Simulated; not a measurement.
# Ir2B2Ti, a composed functional: a self-consistent calculation at fixed positions

Program: an electronic-structure code (development build), plane waves with its own PAW datasets. The cell is a known structure type with other elements put in, then strained and with its atoms displaced. It was generated, and needn't be a real material.

## Input

Lengths are in Å, energies in eV and positions fractional. Keys for the starting density, mixing and convergence are left out.

```yaml
crystal:
  lattice:
    - [-0.058807, 3.498992, -0.075055]
    - [3.573163, -0.058807, 0.15106]
    - [1.538227, 1.828879, -5.389398]
  atoms:
    - { symbol: Ir, position: [0.753718, 0.260729, 0.510899] }
    - { symbol: Ir, position: [0.200396, 0.739636, 0.506569] }
    - { symbol: B, position: [0.395576, 0.372924, 0.251639] }
    - { symbol: B, position: [0.568232, 0.603868, 0.751373] }
    - { symbol: Ti, position: [0.968286, 0.024802, 0.027891] }
kpoints:
  mp_grid: { grid: [4, 3, 2], shift: [0, 0, 0] }
magnetization:
  spin_polarized: false
scf:
  occupations: { method: gaussian, width: 0.0101 }
hamiltonian:
  pseudopotentials: { kind: paw }
  xc:
    exchange: pbe
    correlation: pbe
    exx: { coeff: 0.231, omega: 0.184 }
basis:
  ecutwfc: 420
```

## Result

The hybrid ran on the mesh above. Its free energy and density were then corrected to a 6×5×4 mesh, by adding the change that a PBE run showed between the two meshes.

- Free energy: -26683.1938 eV per cell, -5336.6388 eV per atom (its zero depends on the PAW datasets)
- Valence electrons: 52
- k-points at the start of the run: 14
- Spin: not polarised

Electrons near each atom are the smooth valence density's integral over a sphere (radii in Å: Ir 1.40, B 1.15, Ti 1.40). The spheres may overlap, only waves up to 11 Å⁻¹ are summed, and the values aren't ionic charges.

| Atom | Electrons |
|---|---|
| Ir 1 | 16.74 |
| Ir 2 | 16.70 |
| B 3 | 2.82 |
| B 4 | 2.92 |
| Ti 5 | 10.40 |

Long-wave Fourier components of the smooth valence density, as its integral over the cell times exp(-iG·r), in electrons:

| h k l | d, Å | Re | Im |
|---|---|---|---|
| 0 0 1 | 5.410 | -18.7 | -0.18 |
| 0 1 0 | 3.469 | 3.90 | -1.46 |
| 1 0 1 | 3.365 | 2.24 | -0.33 |
| 0 1 1 | 3.305 | 6.99 | -2.78 |
| 1 0 0 | 3.288 | 8.46 | 1.74 |
| 0 0 2 | 2.705 | 21.5 | -4.21 |
| 0 1 -1 | 2.645 | 8.78 | 0.27 |
| 1 0 2 | 2.561 | 11.1 | -0.67 |
| 1 -1 0 | 2.534 | -8.58 | -0.18 |
| 1 0 -1 | 2.462 | 4.07 | 1.82 |
| 1 1 1 | 2.458 | -7.73 | -1.83 |
| 0 1 2 | 2.437 | 4.98 | -2.65 |
| 1 -1 1 | 2.375 | 20.2 | 2.37 |
| 1 1 0 | 2.262 | 19.3 | 2.26 |

This state isn't known to be the ground state.
